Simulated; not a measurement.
# OAl2, r2SCAN: a self-consistent calculation at fixed positions

Program: an electronic-structure code (development build), plane waves with its own PAW datasets. The cell matches entry 4124783 of the Crystallography Open Database, at 1.002 times its volume per atom.

## Input

Lengths are in Å, energies in eV and positions fractional. Keys for the starting density, mixing and convergence are left out.

```yaml
crystal:
  lattice:
    - [0.0, 2.49203735, 2.49203735]
    - [2.49203735, 0.0, 2.49203735]
    - [2.49203735, 2.49203735, 0.0]
  atoms:
    - { symbol: O, position: [0.0, 0.0, 0.0] }
    - { symbol: Al, position: [0.25, 0.25, 0.25] }
    - { symbol: Al, position: [0.75, 0.75, 0.75] }
kpoints:
  mp_grid: { grid: [6, 6, 6], shift: [0.0, 0.0, 0.0] }
magnetization:
  spin_polarized: false
scf:
  occupations: { method: fermi_dirac }
  lower_state_search: "off"
hamiltonian:
  pseudopotentials: { kind: paw }
  xc: r2scan
basis:
  ecutwfc: 500
```

## Result

- Free energy: -1644.3258 eV per cell, -548.1086 eV per atom (its zero depends on the PAW datasets)
- Energy extrapolated to zero smearing: -1644.3104 eV per cell
- Valence electrons: 12
- k-points at the start of the run: 16
- Spin: not polarised

Electrons near each atom are the smooth valence density's integral over a sphere (radii in Å: O 0.95, Al 1.40). The spheres may overlap, only waves up to 11 Å⁻¹ are summed, and the values aren't ionic charges.

| Atom | Electrons |
|---|---|
| O 1 | 5.78 |
| Al 2 | 2.75 |
| Al 3 | 2.75 |

Long-wave Fourier components of the smooth valence density, as its integral over the cell times exp(-iG·r), in electrons:

| h k l | d, Å | Re | Im |
|---|---|---|---|
| 0 1 0 | 2.878 | 4.15 | 0.00 |
| 1 0 0 | 2.878 | 4.15 | 0.00 |
| 1 1 1 | 2.878 | 4.15 | 0.00 |
| 0 0 1 | 2.878 | 4.15 | 0.00 |
| 0 1 1 | 2.492 | 3.67 | 0.00 |
| 1 0 1 | 2.492 | 3.67 | 0.00 |
| 1 1 0 | 2.492 | 3.67 | 0.00 |
| 1 -1 0 | 1.762 | 2.21 | 0.00 |
| 1 2 1 | 1.762 | 2.21 | 0.00 |
| 2 1 1 | 1.762 | 2.21 | 0.00 |
| 0 1 -1 | 1.762 | 2.21 | 0.00 |
| 1 0 -1 | 1.762 | 2.21 | 0.00 |
| 1 1 2 | 1.762 | 2.21 | 0.00 |
| 0 2 1 | 1.503 | 1.81 | 0.00 |

This state isn't known to be the ground state.
